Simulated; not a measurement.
# IrCo6Ba2Ca, r2SCAN: a self-consistent calculation at fixed positions

Program: an electronic-structure code (development build), plane waves with its own PAW datasets. The cell is a known structure type with other elements put in, at an estimated volume. It was generated, and needn't be a real material.

## Input

Lengths are in Å, energies in eV and positions fractional. Keys for the starting density, mixing and convergence are left out.

```yaml
crystal:
  lattice:
    - [0.0, 4.393225, 4.393225]
    - [4.393225, 0.0, 4.393225]
    - [4.393225, 4.393225, 0.0]
  atoms:
    - { symbol: Ir, position: [0.5, 0.5, 0.5] }
    - { symbol: Co, position: [0.7326, 0.2674, 0.2674] }
    - { symbol: Co, position: [0.2674, 0.7326, 0.2674] }
    - { symbol: Co, position: [0.2674, 0.7326, 0.7326] }
    - { symbol: Co, position: [0.7326, 0.2674, 0.7326] }
    - { symbol: Co, position: [0.2674, 0.2674, 0.7326] }
    - { symbol: Co, position: [0.7326, 0.7326, 0.2674] }
    - { symbol: Ba, position: [0.25, 0.25, 0.25] }
    - { symbol: Ba, position: [0.75, 0.75, 0.75] }
    - { symbol: Ca, position: [0.0, 0.0, 0.0] }
kpoints:
  mp_grid: { grid: [4, 4, 4], shift: [0.0, 0.0, 0.0] }
magnetization:
  spin_polarized: false
scf:
  occupations: { method: fermi_dirac }
  lower_state_search: "off"
hamiltonian:
  pseudopotentials: { kind: paw }
  xc: r2scan
basis:
  ecutwfc: 500
```

## Result

- Free energy: -56471.5896 eV per cell, -5647.1590 eV per atom (its zero depends on the PAW datasets)
- Energy extrapolated to zero smearing: -56471.4230 eV per cell
- Valence electrons: 149
- k-points at the start of the run: 8
- Spin: not polarised

Electrons near each atom are the smooth valence density's integral over a sphere (radii in Å: Ir 1.40, Co 1.39, Ba 1.40, Ca 1.40). The spheres may overlap, only waves up to 11 Å⁻¹ are summed, and the values aren't ionic charges.

| Atom | Electrons |
|---|---|
| Ir 1 | 18.01 |
| Co 2 | 17.23 |
| Co 3 | 17.23 |
| Co 4 | 17.23 |
| Co 5 | 17.23 |
| Co 6 | 17.23 |
| Co 7 | 17.23 |
| Ba 8 | 7.63 |
| Ba 9 | 7.63 |
| Ca 10 | 9.36 |

Long-wave Fourier components of the smooth valence density, as its integral over the cell times exp(-iG·r), in electrons:

| h k l | d, Å | Re | Im |
|---|---|---|---|
| 0 0 1 | 5.073 | -15.9 | 0.00 |
| 0 1 0 | 5.073 | -15.9 | 0.00 |
| 1 0 0 | 5.073 | -15.9 | 0.00 |
| 1 1 1 | 5.073 | -15.9 | 0.00 |
| 0 1 1 | 4.393 | 38.6 | 0.00 |
| 1 0 1 | 4.393 | 38.6 | 0.00 |
| 1 1 0 | 4.393 | 38.6 | 0.00 |
| 0 1 -1 | 3.107 | -1.24 | 0.00 |
| 1 0 -1 | 3.107 | -1.24 | 0.00 |
| 1 1 2 | 3.107 | -1.24 | 0.00 |
| 1 2 1 | 3.107 | -1.24 | 0.00 |
| 1 -1 0 | 3.107 | -1.24 | 0.00 |
| 2 1 1 | 3.107 | -1.24 | 0.00 |
| 0 1 2 | 2.649 | -1.14 | 0.00 |

This state isn't known to be the ground state.
